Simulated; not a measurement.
# MoCu2S4, a composed functional: a self-consistent calculation at fixed positions

Program: an electronic-structure code (development build), plane waves with its own PAW datasets. The cell is a known structure type with other elements put in, then strained and with its atoms displaced. It was generated, and needn't be a real material.

## Input

Lengths are in Å, energies in eV and positions fractional. Keys for the starting density, mixing and convergence are left out.

```yaml
crystal:
  lattice:
    - [0.083235, 5.346673, 0.006133]
    - [5.273305, 0.083235, 0.001079]
    - [2.677272, 2.709283, -4.989563]
  atoms:
    - { symbol: Mo, position: [0.014341, 0.009756, 0.961358] }
    - { symbol: Cu, position: [0.013424, 0.508112, 0.975635] }
    - { symbol: Cu, position: [0.466814, 0.975433, 0.043571] }
    - { symbol: S, position: [0.359819, 0.329918, 0.756694] }
    - { symbol: S, position: [0.645397, 0.117076, 0.245362] }
    - { symbol: S, position: [0.901355, 0.857296, 0.751184] }
    - { symbol: S, position: [0.111783, 0.644732, 0.307087] }
kpoints:
  mp_grid: { grid: [4, 4, 4], shift: [0.0, 0.0, 0.5] }
magnetization:
  spin_polarized: false
scf:
  occupations: { method: fermi_dirac }
  lower_state_search: "off"
hamiltonian:
  pseudopotentials: { kind: paw }
  xc:
    exchange: { pbe: { weight: 1.0, kappa: 0.57, mu: 0.227 } }
    correlation: lyp
basis:
  ecutwfc: 420
```

## Result

- Free energy: -21811.2767 eV per cell, -3115.8967 eV per atom (its zero depends on the PAW datasets)
- Energy extrapolated to zero smearing: -21811.2745 eV per cell
- Valence electrons: 76
- k-points at the start of the run: 32
- Spin: not polarised

Electrons near each atom are the smooth valence density's integral over a sphere (radii in Å: Mo 1.40, Cu 1.40, S 1.32). The spheres may overlap, only waves up to 11 Å⁻¹ are summed, and the values aren't ionic charges.

| Atom | Electrons |
|---|---|
| Mo 1 | 13.45 |
| Cu 2 | 19.08 |
| Cu 3 | 19.11 |
| S 4 | 5.78 |
| S 5 | 5.45 |
| S 6 | 5.76 |
| S 7 | 5.38 |

Long-wave Fourier components of the smooth valence density, as its integral over the cell times exp(-iG·r), in electrons:

| h k l | d, Å | Re | Im |
|---|---|---|---|
| 0 0 1 | 4.993 | 42.6 | 0.80 |
| 1 0 0 | 4.717 | 12.3 | -6.06 |
| 1 0 1 | 4.708 | 10.8 | 5.12 |
| 0 1 0 | 4.662 | 11.5 | 2.92 |
| 0 1 1 | 4.661 | 12.0 | -3.26 |
| 1 1 1 | 3.813 | -22.4 | -3.38 |
| 1 -1 0 | 3.696 | -22.2 | -2.31 |
| 1 1 0 | 3.033 | -21.0 | 6.04 |
| 1 1 2 | 3.028 | -22.7 | -7.17 |
| 1 -1 -1 | 2.972 | -20.8 | -13.8 |
| 1 -1 1 | 2.969 | -19.0 | 13.1 |
| 1 0 -1 | 2.828 | 6.39 | -12.0 |
| 1 0 2 | 2.823 | 7.94 | 11.7 |
| 0 1 -1 | 2.815 | 5.95 | 5.82 |

This state isn't known to be the ground state.
